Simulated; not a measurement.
# C2S4, a composed functional: a self-consistent calculation at fixed positions

Program: an electronic-structure code (development build), plane waves with its own PAW datasets. The cell is a slab in vacuum. It was generated, and needn't be a real material.

## Input

Lengths are in Å, energies in eV and positions fractional. Keys for the starting density, mixing and convergence are left out.

```yaml
crystal:
  lattice:
    - [3.90751, 0.0, 0.0]
    - [-0.285915, -7.954159, 0.0]
    - [0.0, 0.0, 16.033155]
  atoms:
    - { symbol: C, position: [0.059909, 0.005087, 0.0921] }
    - { symbol: C, position: [0.625171, 0.505091, 0.210726] }
    - { symbol: S, position: [0.249792, 0.871802, 0.038329] }
    - { symbol: S, position: [0.292552, 0.374851, 0.026398] }
    - { symbol: S, position: [0.87807, 0.125499, 0.14449] }
    - { symbol: S, position: [0.820661, 0.631435, 0.157103] }
kpoints:
  mp_grid: { grid: [5, 3, 1], shift: [0.5, 0.5, 0.0] }
magnetization:
  spin_polarized: false
scf:
  occupations: { method: fermi_dirac, width: 0.0144 }
  lower_state_search: "off"
hamiltonian:
  pseudopotentials: { kind: paw }
  xc: { exchange: { rpw86: 0.69, pbe: 0.31 }, correlation: lda }
basis:
  ecutwfc: 420
```

## Result

- Free energy: -4226.0434 eV per cell, -704.3406 eV per atom (its zero depends on the PAW datasets)
- Energy extrapolated to zero smearing: -4226.0374 eV per cell
- Valence electrons: 32
- k-points at the start of the run: 8
- Spin: not polarised

Electrons near each atom are the smooth valence density's integral over a sphere (radii in Å: C 1.06, S 1.32). The spheres may overlap, only waves up to 11 Å⁻¹ are summed, and the values aren't ionic charges.

| Atom | Electrons |
|---|---|
| C 1 | 4.46 |
| C 2 | 3.78 |
| S 3 | 5.66 |
| S 4 | 4.77 |
| S 5 | 5.84 |
| S 6 | 5.76 |

Long-wave Fourier components of the smooth valence density, as its integral over the cell times exp(-iG·r), in electrons:

| h k l | d, Å | Re | Im |
|---|---|---|---|
| 0 0 1 | 16.033 | 22.3 | -17.7 |
| 0 0 2 | 8.017 | 4.57 | -19.1 |
| 0 1 0 | 7.954 | -0.07 | 0.09 |
| 0 1 1 | 7.125 | 2.87 | 1.15 |
| 0 1 -1 | 7.125 | 1.72 | -1.71 |
| 0 1 2 | 5.646 | 5.01 | -3.04 |
| 0 1 -2 | 5.646 | 4.20 | 1.37 |
| 0 0 3 | 5.344 | -3.85 | -8.55 |
| 0 1 3 | 4.436 | 1.05 | -7.23 |
| 0 1 -3 | 4.436 | 1.40 | 5.79 |
| 0 0 4 | 4.008 | -1.05 | -0.71 |
| 0 2 0 | 3.977 | 5.41 | -0.23 |
| 1 0 0 | 3.905 | 3.73 | -0.48 |
| 0 2 1 | 3.860 | -1.67 | -1.44 |

This state isn't known to be the ground state.
